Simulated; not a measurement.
# FeAlF5N, r2SCAN +U: a self-consistent calculation at fixed positions

Program: an electronic-structure code (development build), plane waves with its own PAW datasets. The cell is a crystal's, with a point defect. It was generated, and needn't be a real material.

## Input

Lengths are in Å, energies in eV and positions fractional. Keys for the starting density, mixing and convergence are left out.

```yaml
crystal:
  lattice:
    - [-0.009623, 0.00604, 3.698488]
    - [3.894646, -3.237835, 1.83393]
    - [3.913342, 3.2487, -1.854026]
  atoms:
    - { symbol: Fe, position: [0.023282, 0.001646, 0.007577], spin: 4.0 }
    - { symbol: Al, position: [0.96999, 0.489778, 0.51516] }
    - { symbol: F, position: [0.019268, 0.7322, 0.729577] }
    - { symbol: F, position: [0.012126, 0.257702, 0.295889] }
    - { symbol: F, position: [0.485358, 0.483936, 0.475095] }
    - { symbol: F, position: [0.699808, 0.803443, 0.209125] }
    - { symbol: F, position: [0.290919, 0.230687, 0.796862] }
    - { symbol: "N", position: [0.565121, 0.583202, 0.967659] }
kpoints:
  mp_grid: { grid: [6, 4, 4], shift: [0.0, 0.0, 0.0] }
magnetization:
  spin_polarized: true
scf:
  occupations: { method: fermi_dirac }
hamiltonian:
  pseudopotentials: { kind: paw }
  xc: r2scan
  hubbard:
    projectors: all-electron-ortho-atomic
    sites: [{ species: Fe, l: d, u_eff: 6.57 }]
basis:
  ecutwfc: 500
```

## Result

- Free energy: -9458.7403 eV per cell, -1182.3425 eV per atom (its zero depends on the PAW datasets)
- Energy extrapolated to zero smearing: -9458.7403 eV per cell
- Valence electrons: 59
- k-points at the start of the run: 52
- Spin: collinear
- Total spin moment of the cell: about 1.0 μB

Electrons near each atom are the smooth valence density's integral over a sphere (radii in Å: Fe 1.40, Al 1.40, F 0.96, N 1.02). The spheres may overlap, only waves up to 11 Å⁻¹ are summed, and the values aren't ionic charges. The spin moments are the program's own, from other spheres that don't overlap.

| Atom | Electrons | Spin moment, μB |
|---|---|---|
| Fe 1 | 14.69 | 3.58 |
| Al 2 | 4.36 | 0.00 |
| F 3 | 6.82 | -0.13 |
| F 4 | 6.81 | -0.04 |
| F 5 | 6.83 | -0.01 |
| F 6 | 6.77 | -0.13 |
| F 7 | 6.80 | -0.01 |
| N 8 | 4.34 | -1.90 |

Eigenvalues of the Hubbard occupation matrices (spin up; spin down):

- Fe 1 3d: 1.00 1.00 1.00 1.00 1.00; 0.01 0.02 0.03 0.05 1.00

Long-wave Fourier components of the smooth valence density, as its integral over the cell times exp(-iG·r), in electrons:

| h k l | d, Å | Re | Im |
|---|---|---|---|
| 0 0 1 | 4.999 | 10.8 | -0.53 |
| 0 1 0 | 4.985 | 3.91 | 0.82 |
| 0 1 1 | 3.904 | 15.9 | 1.01 |
| 1 0 -1 | 3.349 | -0.09 | -0.14 |
| 1 1 0 | 3.336 | 6.70 | -2.80 |
| 0 1 -1 | 3.246 | 16.5 | 4.66 |
| 1 0 0 | 3.218 | 11.2 | -1.95 |
| 1 1 -1 | 3.209 | 16.4 | -4.06 |
| 0 0 2 | 2.499 | 0.09 | 3.37 |
| 0 2 0 | 2.493 | -1.86 | -0.21 |
| 1 -1 -1 | 2.487 | -3.65 | -0.30 |
| 1 0 -2 | 2.486 | -7.81 | 1.91 |
| 1 1 1 | 2.479 | -5.12 | -3.84 |
| 1 2 0 | 2.472 | -6.30 | 0.31 |

This state isn't known to be the ground state.
